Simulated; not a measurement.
# Ag4Y2, a composed functional: a self-consistent calculation at fixed positions

Program: an electronic-structure code (development build), plane waves with its own PAW datasets. The cell is a known structure type with other elements put in, at an estimated volume. It was generated, and needn't be a real material.

## Input

Lengths are in Å, energies in eV and positions fractional. Keys for the starting density, mixing and convergence are left out.

```yaml
crystal:
  lattice:
    - [-2.400145, 3.701701, 4.202181]
    - [4.800291, 0.0, 0.0]
    - [2.400145, 3.701701, -4.202181]
  atoms:
    - { symbol: Ag, position: [0.23, 0.17, 0.89] }
    - { symbol: Ag, position: [0.61, 0.17, 0.27] }
    - { symbol: Ag, position: [0.77, 0.83, 0.11] }
    - { symbol: Ag, position: [0.39, 0.83, 0.73] }
    - { symbol: "Y", position: [0.89, 0.64, 0.61] }
    - { symbol: "Y", position: [0.11, 0.36, 0.39] }
kpoints:
  mp_grid: { grid: [3, 4, 3], shift: [0.5, 0.0, 0.5] }
magnetization:
  spin_polarized: false
scf:
  occupations: { method: cold, width: 0.0756 }
  lower_state_search: "off"
hamiltonian:
  pseudopotentials: { kind: paw }
  xc: { exchange: r2scan, correlation: pbe }
basis:
  ecutwfc: 500
```

## Result

- Free energy: -38131.0848 eV per cell, -6355.1808 eV per atom (its zero depends on the PAW datasets)
- Energy extrapolated to zero smearing: -38131.0848 eV per cell
- Valence electrons: 98
- k-points at the start of the run: 14
- Spin: not polarised

Electrons near each atom are the smooth valence density's integral over a sphere (radii in Å: Ag 1.40, Y 1.40). The spheres may overlap, only waves up to 11 Å⁻¹ are summed, and the values aren't ionic charges.

| Atom | Electrons |
|---|---|
| Ag 1 | 18.11 |
| Ag 2 | 18.11 |
| Ag 3 | 18.11 |
| Ag 4 | 18.11 |
| Y 5 | 8.86 |
| Y 6 | 8.86 |

Long-wave Fourier components of the smooth valence density, as the integral over the cell of the density times exp(-iG·r), in electrons:

| h k l | d, Å | Re | Im |
|---|---|---|---|
| 1 0 0 | 5.555 | -8.51 | 0.00 |
| 0 0 1 | 5.555 | 8.51 | 0.00 |
| 1 0 -1 | 4.202 | -35.6 | 0.00 |
| 1 -1 -1 | 4.168 | 20.5 | 0.00 |
| 0 1 0 | 4.168 | 20.5 | 0.00 |
| 1 0 1 | 3.702 | 29.3 | 0.00 |
| 1 -1 -2 | 2.908 | 24.9 | 0.00 |
| 2 -1 -1 | 2.908 | -24.9 | 0.00 |
| 0 1 -1 | 2.908 | 24.9 | 0.00 |
| 1 1 0 | 2.908 | -24.9 | 0.00 |
| 2 0 0 | 2.778 | -17.0 | 0.00 |
| 0 0 2 | 2.778 | -17.0 | 0.00 |
| 2 -1 0 | 2.768 | 22.7 | 0.00 |
| 0 1 2 | 2.768 | 22.7 | 0.00 |

This state isn't known to be the ground state.
